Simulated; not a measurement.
# BiF5, r2SCAN: a self-consistent calculation at fixed positions

Program: an electronic-structure code (development build), plane waves with its own PAW datasets. The cell is disordered. It was generated, and needn't be a real material.

## Input

Lengths are in Å, energies in eV and positions fractional. Keys for the starting density, mixing and convergence are left out.

```yaml
crystal:
  lattice:
    - [4.027711, -0.135614, -0.682832]
    - [0.781917, 5.755728, -1.145664]
    - [-0.810768, -0.307552, 4.379157]
  atoms:
    - { symbol: Bi, position: [0.811246, 0.556389, 0.545126] }
    - { symbol: F, position: [0.289674, 0.006479, 0.679362] }
    - { symbol: F, position: [0.435502, 0.790754, 0.023882] }
    - { symbol: F, position: [0.98713, 0.84655, 0.201596] }
    - { symbol: F, position: [0.189025, 0.14216, 0.141044] }
    - { symbol: F, position: [0.669881, 0.26003, 0.892899] }
kpoints:
  mp_grid: { grid: [5, 3, 5], shift: [0.0, 0.0, 0.0] }
magnetization:
  spin_polarized: false
scf:
  occupations: { method: fermi_dirac }
  lower_state_search: "off"
hamiltonian:
  pseudopotentials: { kind: paw }
  xc: r2scan
basis:
  ecutwfc: 500
```

## Result

- Free energy: -16446.7907 eV per cell, -2741.1318 eV per atom (its zero depends on the PAW datasets)
- Energy extrapolated to zero smearing: -16446.6665 eV per cell
- Valence electrons: 50
- k-points at the start of the run: 38
- Spin: not polarised

Electrons near each atom are the smooth valence density's integral over a sphere (radii in Å: Bi 1.40, F 0.96). The spheres may overlap, only waves up to 11 Å⁻¹ are summed, and the values aren't ionic charges.

| Atom | Electrons |
|---|---|
| Bi 1 | 12.09 |
| F 2 | 6.43 |
| F 3 | 6.52 |
| F 4 | 6.49 |
| F 5 | 6.45 |
| F 6 | 6.51 |

Long-wave Fourier components of the smooth valence density, as the integral over the cell of the density times exp(-iG·r), in electrons:

| h k l | d, Å | Re | Im |
|---|---|---|---|
| 0 1 0 | 5.678 | 4.80 | 3.81 |
| 0 0 1 | 4.060 | 4.62 | 0.56 |
| 1 0 0 | 3.840 | 1.81 | 0.83 |
| 0 1 -1 | 3.788 | 5.37 | 0.29 |
| 1 0 -1 | 3.381 | -2.46 | 1.69 |
| 1 1 -1 | 3.279 | 4.97 | 3.37 |
| 1 1 0 | 3.239 | -1.12 | -14.7 |
| 1 -1 0 | 3.126 | -0.65 | -17.9 |
| 0 1 1 | 2.966 | 13.1 | -5.91 |
| 0 2 0 | 2.839 | -2.08 | -2.24 |
| 0 2 -1 | 2.666 | -18.9 | -0.36 |
| 1 -1 -1 | 2.635 | -5.43 | 18.3 |
| 1 2 -1 | 2.496 | -11.8 | -10.3 |
| 1 0 1 | 2.429 | -8.60 | -11.7 |

This state isn't known to be the ground state.
